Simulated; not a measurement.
# Ni5Gd, PBE: a self-consistent calculation at fixed positions

Program: an electronic-structure code (development build), plane waves with its own PAW datasets. The cell is strained, with displaced atoms. It was generated, and needn't be a real material.

## Input

Lengths are in Å, energies in eV and positions fractional. Keys for the starting density, mixing and convergence are left out.

```yaml
crystal:
  lattice:
    - [5.093474, 0.011422, 0.087188]
    - [-2.536845, 4.265483, -0.169917]
    - [0.070422, -0.117816, 4.019985]
  atoms:
    - { symbol: Ni, position: [0.323752, 0.682535, 0.057534] }
    - { symbol: Ni, position: [0.630291, 0.257268, 0.953749] }
    - { symbol: Gd, position: [0.010608, 0.0338, 0.043069] }
    - { symbol: Ni, position: [0.452238, 0.024524, 0.495551] }
    - { symbol: Ni, position: [0.493451, 0.486118, 0.473861] }
    - { symbol: Ni, position: [0.0098, 0.515178, 0.436936] }
kpoints:
  mp_grid: { grid: [4, 4, 5], shift: [0.5, 0.5, 0.0] }
magnetization:
  spin_polarized: false
scf:
  occupations: { method: fermi_dirac }
  lower_state_search: "off"
hamiltonian:
  pseudopotentials: { kind: paw }
  xc: pbe
basis:
  ecutwfc: 420
```

## Result

- Free energy: -38523.5262 eV per cell, -6420.5877 eV per atom (its zero depends on the PAW datasets)
- Energy extrapolated to zero smearing: -38522.9718 eV per cell
- Valence electrons: 108
- k-points at the start of the run: 40
- Spin: not polarised

Electrons near each atom are the smooth valence density's integral over a sphere (radii in Å: Ni 1.38, Gd 1.40). The spheres may overlap, only waves up to 11 Å⁻¹ are summed, and the values aren't ionic charges.

| Atom | Electrons |
|---|---|
| Ni 1 | 18.01 |
| Ni 2 | 17.96 |
| Gd 3 | 15.90 |
| Ni 4 | 18.16 |
| Ni 5 | 17.74 |
| Ni 6 | 17.92 |

Long-wave Fourier components of the smooth valence density, as its integral over the cell times exp(-iG·r), in electrons:

| h k l | d, Å | Re | Im |
|---|---|---|---|
| 1 0 0 | 4.384 | -19.1 | -9.73 |
| 1 -1 0 | 4.360 | -21.5 | -5.21 |
| 0 1 0 | 4.266 | -9.63 | -6.47 |
| 0 0 1 | 4.013 | -2.99 | -13.3 |
| 1 -1 1 | 3.045 | 10.9 | 9.98 |
| 0 1 -1 | 3.013 | 8.60 | -7.66 |
| 1 0 -1 | 2.960 | 17.1 | 8.74 |
| 1 0 1 | 2.959 | 1.44 | -3.13 |
| 1 -1 -1 | 2.868 | -2.40 | 7.85 |
| 0 1 1 | 2.840 | 23.6 | 4.63 |
| 2 -1 0 | 2.546 | 17.6 | 12.1 |
| 1 1 0 | 2.489 | 17.8 | 6.82 |
| 1 -2 0 | 2.476 | 19.0 | -5.72 |
| 2 0 0 | 2.192 | 31.5 | 2.62 |

This state isn't known to be the ground state.
